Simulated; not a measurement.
# Ag2InTb, PBE: a self-consistent calculation at fixed positions

Program: an electronic-structure code (development build), plane waves with its own PAW datasets. The cell is a known structure type with other elements put in, then strained and with its atoms displaced. It was generated, and needn't be a real material.

## Input

Lengths are in Å, energies in eV and positions fractional. Keys for the starting density, mixing and convergence are left out.

```yaml
crystal:
  lattice:
    - [0.016632, 3.493537, 3.5164]
    - [3.493236, 0.031293, 3.501739]
    - [3.549858, 3.535497, -0.025328]
  atoms:
    - { symbol: Ag, position: [0.187593, 0.342676, 0.291518] }
    - { symbol: Ag, position: [0.755048, 0.749091, 0.735824] }
    - { symbol: In, position: [0.975571, 0.009015, 0.044161] }
    - { symbol: Tb, position: [0.440288, 0.547378, 0.506858] }
kpoints:
  mp_grid: { grid: [5, 5, 5], shift: [0.5, 0.0, 0.5] }
magnetization:
  spin_polarized: false
scf:
  occupations: { method: fermi_dirac }
  lower_state_search: "off"
hamiltonian:
  pseudopotentials: { kind: paw }
  xc: pbe
basis:
  ecutwfc: 420
```

## Result

- Free energy: -30718.5482 eV per cell, -7679.6371 eV per atom (its zero depends on the PAW datasets)
- Energy extrapolated to zero smearing: -30718.1088 eV per cell
- Valence electrons: 70
- k-points at the start of the run: 63
- Spin: not polarised

Electrons near each atom are the smooth valence density's integral over a sphere (radii in Å: Ag 1.40, In 1.40, Tb 1.40). The spheres may overlap, only waves up to 11 Å⁻¹ are summed, and the values aren't ionic charges.

| Atom | Electrons |
|---|---|
| Ag 1 | 18.17 |
| Ag 2 | 18.14 |
| In 3 | 11.50 |
| Tb 4 | 16.93 |

Long-wave Fourier components of the smooth valence density, as its integral over the cell times exp(-iG·r), in electrons:

| h k l | d, Å | Re | Im |
|---|---|---|---|
| 0 0 1 | 4.102 | -10.3 | -1.54 |
| 1 1 1 | 4.063 | 2.71 | -3.67 |
| 1 0 0 | 4.037 | 2.44 | -2.59 |
| 0 1 0 | 4.015 | -12.4 | 6.05 |
| 1 1 0 | 3.522 | -6.24 | 4.87 |
| 0 1 1 | 3.513 | -2.88 | 1.97 |
| 1 0 1 | 3.498 | -7.06 | 0.55 |
| 1 1 2 | 2.505 | 34.5 | -8.29 |
| 1 0 -1 | 2.501 | 34.1 | 11.9 |
| 0 1 -1 | 2.485 | 36.5 | -5.44 |
| 2 1 1 | 2.478 | 36.6 | 3.44 |
| 1 2 1 | 2.473 | 31.7 | -12.5 |
| 1 -1 0 | 2.453 | 30.2 | 15.7 |
| 0 1 2 | 2.137 | 6.20 | -4.67 |

This state isn't known to be the ground state.
